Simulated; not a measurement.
# TmMg, PBE +U with spin-orbit coupling: a self-consistent calculation at fixed positions

Program: an electronic-structure code (development build), plane waves with its own PAW datasets. The cell is a known structure type with other elements put in, then strained and with its atoms displaced. It was generated, and needn't be a real material.

## Input

Lengths are in Å, energies in eV and positions fractional. Keys for the starting density, mixing and convergence are left out.

```yaml
crystal:
  lattice:
    - [3.809154, 0.098743, 0.052442]
    - [0.098743, 3.618447, -0.007198]
    - [0.052442, -0.007198, 3.842579]
  atoms:
    - { symbol: Tm, position: [0.48855, 0.505039, 0.494087], spin: 2, spin_axis: [0.01365, -0.00187, 0.99991] }
    - { symbol: Mg, position: [0.029881, 0.027764, 0.110806] }
kpoints:
  mp_grid: { grid: [5, 5, 5], shift: [0.5, 0.0, 0.5] }
magnetization:
  noncollinear: true
  spin_orbit: true
scf:
  occupations: { method: gaussian, width: 0.0888 }
hamiltonian:
  pseudopotentials: { kind: paw_fr }
  xc: pbe
  hubbard:
    projectors: all-electron-ortho-atomic
    sites: [{ species: Tm, l: f, u_eff: 6.26 }]
basis:
  ecutwfc: 420
```

## Result

- Free energy: -14849.7239 eV per cell, -7424.8619 eV per atom (its zero depends on the PAW datasets)
- Energy extrapolated to zero smearing: -14849.7208 eV per cell
- Valence electrons: 33
- k-points at the start of the run: 125
- Spin: spinor wavefunctions
- Total spin moment of the cell: about (0.0, 0.0, 0.0) μB

Electrons near each atom are the smooth valence density's integral over a sphere (radii in Å: Tm 1.40, Mg 1.40). The spheres may overlap, only waves up to 11 Å⁻¹ are summed, and the values aren't ionic charges. The spin moments are the program's own, under a smooth weight round each atom that overlaps its neighbours', so an atom can show some of a neighbour's spin and they needn't add up to the total.

| Atom | Electrons | Spin moment (x, y, z), μB |
|---|---|---|
| Tm 1 | 20.98 | -0.03, -0.03, 0.03 |
| Mg 2 | 9.01 | 0.00, 0.00, 0.00 |

Eigenvalues of the Hubbard occupation matrices (spin and orbital together):

- Tm 1 4f: 0.00 0.99 0.99 0.99 0.99 0.99 0.99 1.00 1.00 1.00 1.00 1.00 1.00 1.00

Long-wave Fourier components of the smooth valence density, as its integral over the cell times exp(-iG·r), in electrons:

| h k l | d, Å | Re | Im |
|---|---|---|---|
| 0 0 1 | 3.841 | -11.8 | -5.74 |
| 1 0 0 | 3.804 | -10.0 | -2.75 |
| 0 1 0 | 3.615 | -9.81 | -0.78 |
| 1 0 1 | 2.741 | 19.2 | -3.60 |
| 1 1 0 | 2.693 | 21.1 | -1.78 |
| 1 0 -1 | 2.667 | 20.6 | 3.77 |
| 0 1 -1 | 2.639 | 20.4 | 2.31 |
| 0 1 1 | 2.626 | 18.9 | -4.99 |
| 1 -1 0 | 2.553 | 20.8 | 1.40 |
| 1 1 1 | 2.222 | -10.0 | -6.29 |
| 1 1 -1 | 2.189 | -7.14 | 1.94 |
| 1 -1 1 | 2.148 | -7.98 | -5.65 |
| 1 -1 -1 | 2.105 | -7.80 | 2.90 |
| 0 0 2 | 1.921 | 12.3 | -4.69 |

This state isn't known to be the ground state. An open f shell has many self-consistent states, and a run often ends in a higher one.
